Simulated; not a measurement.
# As2O6Ba6B2, PBE: a self-consistent calculation at fixed positions

Program: an electronic-structure code (development build), plane waves with its own PAW datasets. The cell is a slab in vacuum. It was generated, and needn't be a real material.

## Input

Lengths are in Å, energies in eV and positions fractional. Keys for the starting density, mixing and convergence are left out.

```yaml
crystal:
  lattice:
    - [5.540308, 0.0, 0.0]
    - [-3.554228, -14.570391, 0.0]
    - [0.0, 0.0, 15.887101]
  atoms:
    - { symbol: As, position: [0.718079, 0.077915, 0.190788] }
    - { symbol: As, position: [0.937068, 0.526086, 0.040673] }
    - { symbol: O, position: [0.860181, 0.802441, 0.125012] }
    - { symbol: O, position: [0.154798, 0.350241, 0.256355] }
    - { symbol: O, position: [0.122231, 0.845679, 0.243086] }
    - { symbol: O, position: [0.61152, 0.355703, 0.257201] }
    - { symbol: O, position: [0.314606, 0.803411, 0.120983] }
    - { symbol: O, position: [0.349045, 0.303664, 0.125099] }
    - { symbol: Ba, position: [0.625493, 0.901702, 0.019355] }
    - { symbol: Ba, position: [0.941585, 0.506715, 0.268631] }
    - { symbol: Ba, position: [0.508412, 0.641656, 0.111693] }
    - { symbol: Ba, position: [0.23901, 0.123516, 0.06397] }
    - { symbol: B, position: [0.326584, 0.325981, 0.20897] }
    - { symbol: B, position: [0.077035, 0.807743, 0.165174] }
    - { symbol: Ba, position: [0.622464, 0.852839, 0.26734] }
    - { symbol: Ba, position: [0.809936, 0.29688, 0.116357] }
kpoints:
  mp_grid: { grid: [4, 2, 1], shift: [0.0, 0.0, 0.0] }
magnetization:
  spin_polarized: false
scf:
  occupations: { method: fermi_dirac }
  lower_state_search: "off"
hamiltonian:
  pseudopotentials: { kind: paw }
  xc: pbe
basis:
  ecutwfc: 420
```

## Result

- Free energy: -49136.3422 eV per cell, -3071.0214 eV per atom (its zero depends on the PAW datasets)
- Energy extrapolated to zero smearing: -49136.1812 eV per cell
- Valence electrons: 132
- k-points at the start of the run: 6
- Spin: not polarised

Electrons near each atom are the smooth valence density's integral over a sphere (radii in Å: As 1.40, O 0.95, Ba 1.40, B 1.15). The spheres may overlap, only waves up to 11 Å⁻¹ are summed, and the values aren't ionic charges.

| Atom | Electrons |
|---|---|
| As 1 | 13.78 |
| As 2 | 13.76 |
| O 3 | 5.85 |
| O 4 | 5.80 |
| O 5 | 5.81 |
| O 6 | 5.56 |
| O 7 | 5.71 |
| O 8 | 5.80 |
| Ba 9 | 7.33 |
| Ba 10 | 7.33 |
| Ba 11 | 7.32 |
| Ba 12 | 7.33 |
| B 13 | 4.62 |
| B 14 | 5.09 |
| Ba 15 | 7.32 |
| Ba 16 | 7.37 |

Long-wave Fourier components of the smooth valence density, as its integral over the cell times exp(-iG·r), in electrons:

| h k l | d, Å | Re | Im |
|---|---|---|---|
| 0 0 1 | 15.887 | 64.9 | -89.8 |
| 0 1 0 | 14.570 | -1.91 | 1.38 |
| 0 1 1 | 10.738 | -2.61 | 2.76 |
| 0 1 -1 | 10.738 | 2.32 | 3.18 |
| 0 0 2 | 7.944 | -19.3 | -58.1 |
| 0 2 0 | 7.285 | -0.96 | 18.4 |
| 0 1 2 | 6.974 | -6.07 | 2.86 |
| 0 1 -2 | 6.974 | -3.90 | 10.8 |
| 0 2 1 | 6.622 | 19.4 | 3.97 |
| 0 2 -1 | 6.622 | -17.5 | -9.85 |
| 1 -1 0 | 5.489 | -15.9 | 3.48 |
| 1 0 0 | 5.383 | 4.65 | 16.5 |
| 0 2 2 | 5.369 | 4.38 | -7.59 |
| 0 2 -2 | 5.369 | 13.8 | -30.5 |

This state isn't known to be the ground state.
